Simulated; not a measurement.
# Pr6Te8, r2SCAN +U: a self-consistent calculation at fixed positions

Program: an electronic-structure code (development build), plane waves with its own PAW datasets. The cell is a crystal's, with a point defect. It was generated, and needn't be a real material.

## Input

Lengths are in Å, energies in eV and positions fractional. Keys for the starting density, mixing and convergence are left out.

```yaml
crystal:
  lattice:
    - [-4.891013, 4.845612, 4.579549]
    - [4.693171, -4.796683, 4.332779]
    - [4.727726, 4.633396, -4.530621]
  atoms:
    - { symbol: Pr, position: [0.238681, 0.620478, 0.373613] }
    - { symbol: Te, position: [0.377151, 0.251046, 0.621656] }
    - { symbol: Pr, position: [0.738418, 0.871394, 0.120292] }
    - { symbol: Pr, position: [0.132967, 0.750588, 0.874853] }
    - { symbol: Pr, position: [0.616724, 0.377537, 0.25372] }
    - { symbol: Pr, position: [0.879905, 0.140219, 0.74505] }
    - { symbol: Pr, position: [0.161341, 0.170898, 0.167962] }
    - { symbol: Te, position: [0.83169, 0.505627, 0.007893] }
    - { symbol: Te, position: [0.499701, 0.996651, 0.328881] }
    - { symbol: Te, position: [0.011687, 0.832057, 0.515019] }
    - { symbol: Te, position: [0.322408, 0.48566, 0.99165] }
    - { symbol: Te, position: [0.658223, 0.663631, 0.671713] }
    - { symbol: Te, position: [0.995237, 0.328879, 0.500552] }
    - { symbol: Te, position: [0.493926, 0.991206, 0.821863] }
kpoints:
  mp_grid: { grid: [3, 3, 3], shift: [0.5, 0.5, 0.5] }
magnetization:
  spin_polarized: false
scf:
  occupations: { method: fermi_dirac }
hamiltonian:
  pseudopotentials: { kind: paw }
  xc: r2scan
  hubbard:
    projectors: all-electron-ortho-atomic
    sites: [{ species: Pr, l: f, u_eff: 7.11 }]
basis:
  ecutwfc: 500
```

## Result

- Free energy: -97649.6845 eV per cell, -6974.9775 eV per atom (its zero depends on the PAW datasets)
- Energy extrapolated to zero smearing: -97649.5164 eV per cell
- Valence electrons: 206
- k-points at the start of the run: 14
- Spin: not polarised

Electrons near each atom are the smooth valence density's integral over a sphere (radii in Å: Pr 1.40, Te 1.40). The spheres may overlap, only waves up to 11 Å⁻¹ are summed, and the values aren't ionic charges.

| Atom | Electrons |
|---|---|
| Pr 1 | 10.44 |
| Te 2 | 14.10 |
| Pr 3 | 10.42 |
| Pr 4 | 10.42 |
| Pr 5 | 10.42 |
| Pr 6 | 10.43 |
| Pr 7 | 10.63 |
| Te 8 | 14.26 |
| Te 9 | 14.29 |
| Te 10 | 14.25 |
| Te 11 | 14.30 |
| Te 12 | 14.22 |
| Te 13 | 14.32 |
| Te 14 | 14.27 |

Eigenvalues of the Hubbard occupation matrices (for one spin):

- Pr 1 4f: 0.00 0.00 0.01 0.01 0.01 0.01 0.99
- Pr 3 4f: 0.00 0.00 0.00 0.01 0.01 0.01 1.00
- Pr 4 4f: 0.00 0.00 0.01 0.01 0.01 0.01 1.00
- Pr 5 4f: 0.00 0.00 0.00 0.00 0.01 0.01 0.99
- Pr 6 4f: 0.00 0.00 0.00 0.01 0.01 0.01 1.00
- Pr 7 4f: 0.00 0.00 0.00 0.00 0.00 0.01 0.99

Long-wave Fourier components of the smooth valence density, as the integral over the cell of the density times exp(-iG·r), in electrons:

| h k l | d, Å | Re | Im |
|---|---|---|---|
| 1 -1 0 | 6.794 | -2.40 | -1.56 |
| 1 0 -1 | 6.612 | -4.74 | 3.93 |
| 0 0 1 | 6.565 | -4.94 | 7.35 |
| 1 0 0 | 6.520 | -4.58 | -2.12 |
| 0 1 -1 | 6.458 | -5.45 | 3.05 |
| 0 1 0 | 6.334 | -3.24 | -1.25 |
| 1 -1 1 | 4.737 | 0.05 | 8.06 |
| 1 -1 -1 | 4.705 | -3.15 | -2.33 |
| 1 1 -1 | 4.453 | -2.41 | 0.88 |
| 2 -1 -1 | 3.919 | 20.1 | 5.23 |
| 2 -1 0 | 3.909 | 10.2 | 5.62 |
| 1 -2 1 | 3.824 | 14.4 | -2.07 |
| 1 0 -2 | 3.817 | 20.2 | -5.73 |
| 0 1 -2 | 3.795 | -18.2 | -1.12 |

This state isn't known to be the ground state. Spin polarisation was switched off, and a magnetic state may lie much lower.
